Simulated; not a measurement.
# Cr2Pb4, a composed functional: a self-consistent calculation at fixed positions

Program: an electronic-structure code (development build), plane waves with its own PAW datasets. The cell is a known structure type with other elements put in, then strained and with its atoms displaced. It was generated, and needn't be a real material.

## Input

Lengths are in Å, energies in eV and positions fractional. Keys for the starting density, mixing and convergence are left out.

```yaml
crystal:
  lattice:
    - [6.050271, 0.030532, 0.029203]
    - [0.030532, 6.005484, 0.015269]
    - [0.019055, 0.009963, 3.92764]
  atoms:
    - { symbol: Cr, position: [0.995626, 0.001934, 0.989049] }
    - { symbol: Cr, position: [0.504815, 0.495379, 0.49672] }
    - { symbol: Pb, position: [0.308472, 0.314436, 0.995762] }
    - { symbol: Pb, position: [0.19338, 0.800532, 0.498782] }
    - { symbol: Pb, position: [0.698461, 0.695498, 0.008382] }
    - { symbol: Pb, position: [0.808134, 0.19765, 0.502161] }
kpoints:
  mp_grid: { grid: [3, 3, 5], shift: [0.0, 0.0, 0.5] }
magnetization:
  spin_polarized: false
scf:
  occupations: { method: fermi_dirac }
  lower_state_search: "off"
hamiltonian:
  pseudopotentials: { kind: paw }
  xc: { exchange: r2scan, correlation: pbesol }
basis:
  ecutwfc: 500
```

## Result

- Free energy: -54508.0571 eV per cell, -9084.6762 eV per atom (its zero depends on the PAW datasets)
- Energy extrapolated to zero smearing: -54507.9143 eV per cell
- Valence electrons: 84
- k-points at the start of the run: 23
- Spin: not polarised

Electrons near each atom are the smooth valence density's integral over a sphere (radii in Å: Cr 1.40, Pb 1.40). The spheres may overlap, only waves up to 11 Å⁻¹ are summed, and the values aren't ionic charges.

| Atom | Electrons |
|---|---|
| Cr 1 | 13.66 |
| Cr 2 | 13.72 |
| Pb 3 | 12.22 |
| Pb 4 | 12.21 |
| Pb 5 | 12.22 |
| Pb 6 | 12.26 |

Long-wave Fourier components of the smooth valence density, as its integral over the cell times exp(-iG·r), in electrons:

| h k l | d, Å | Re | Im |
|---|---|---|---|
| 1 0 0 | 6.050 | 0.32 | 0.86 |
| 0 1 0 | 6.005 | -1.10 | -0.21 |
| 1 1 0 | 4.284 | 27.7 | 0.99 |
| 1 -1 0 | 4.241 | 27.1 | 0.13 |
| 0 0 1 | 3.928 | -0.06 | 0.34 |
| 1 0 1 | 3.309 | 9.14 | 1.11 |
| 0 1 1 | 3.295 | 9.61 | 1.32 |
| 1 0 -1 | 3.280 | 8.24 | -0.87 |
| 0 1 -1 | 3.279 | 8.05 | -0.65 |
| 2 0 0 | 3.025 | -4.23 | 0.57 |
| 0 2 0 | 3.003 | -4.29 | 0.89 |
| 1 1 1 | 2.910 | -25.8 | 1.37 |
| 1 -1 1 | 2.886 | 25.3 | 1.14 |
| 1 1 -1 | 2.880 | -24.7 | 0.08 |

This state isn't known to be the ground state.
